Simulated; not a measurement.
# SeHg2, a composed functional with spin-orbit coupling: a self-consistent calculation at fixed positions

Program: an electronic-structure code (development build), plane waves with its own PAW datasets. The cell is a known structure type with other elements put in, then strained and with its atoms displaced. It was generated, and needn't be a real material.

## Input

Lengths are in Å, energies in eV and positions fractional. Keys for the starting density, mixing and convergence are left out.

```yaml
crystal:
  lattice:
    - [4.622644, 0.026364, -0.00065]
    - [-2.28849, 4.009102, 0.013583]
    - [-0.000465, 0.010966, 3.344798]
  atoms:
    - { symbol: Se, position: [0.992722, 0.950142, 0.008244] }
    - { symbol: Hg, position: [0.328842, 0.650958, 0.502928] }
    - { symbol: Hg, position: [0.727414, 0.411517, 0.443535] }
kpoints:
  mp_grid: { grid: [3, 3, 3], shift: [0, 0, 0] }
magnetization:
  noncollinear: true
  spin_orbit: true
scf:
  occupations: { method: fermi_dirac }
hamiltonian:
  pseudopotentials: { kind: paw_fr }
  xc:
    exchange: pbe
    correlation: pbe
    exx: { coeff: 0.282, omega: 0.204 }
basis:
  ecutwfc: 420
```

## Result

The hybrid ran on the mesh above. Its free energy and density were then corrected to a 5×5×5 mesh, by adding the change that a PBE run showed between the two meshes.

- Free energy: -33126.0672 eV per cell, -11042.0224 eV per atom (its zero depends on the PAW datasets)
- Valence electrons: 56
- k-points at the start of the run: 14
- Spin: spinor wavefunctions, with every site's spin moment under 0.01 μB

Electrons near each atom are the smooth valence density's integral over a sphere (radii in Å: Se 1.40, Hg 1.40). The spheres may overlap, only waves up to 11 Å⁻¹ are summed, and the values aren't ionic charges.

| Atom | Electrons |
|---|---|
| Se 1 | 14.92 |
| Hg 2 | 18.76 |
| Hg 3 | 18.80 |

Long-wave Fourier components of the smooth valence density, as its integral over the cell times exp(-iG·r), in electrons:

| h k l | d, Å | Re | Im |
|---|---|---|---|
| 1 0 0 | 4.028 | 3.36 | 2.23 |
| 0 1 0 | 4.022 | -9.59 | 8.20 |
| 1 -1 0 | 3.988 | -0.43 | -3.58 |
| 0 0 1 | 3.345 | -14.8 | -5.05 |
| 0 1 1 | 2.580 | 22.2 | 2.16 |
| 1 0 1 | 2.577 | 20.2 | -0.13 |
| 1 0 -1 | 2.569 | 12.3 | 0.01 |
| 1 -1 -1 | 2.567 | 21.8 | -3.95 |
| 0 1 -1 | 2.563 | 26.1 | -3.01 |
| 1 -1 1 | 2.558 | 14.3 | -2.08 |
| 1 1 0 | 2.331 | 24.1 | -2.98 |
| 2 -1 0 | 2.311 | 27.4 | -4.92 |
| 1 -2 0 | 2.308 | 24.6 | -1.14 |
| 2 0 0 | 2.014 | -4.05 | 5.10 |

A later search on this cell and these settings reached a state 32 meV per atom lower, so the state above isn't the ground state.
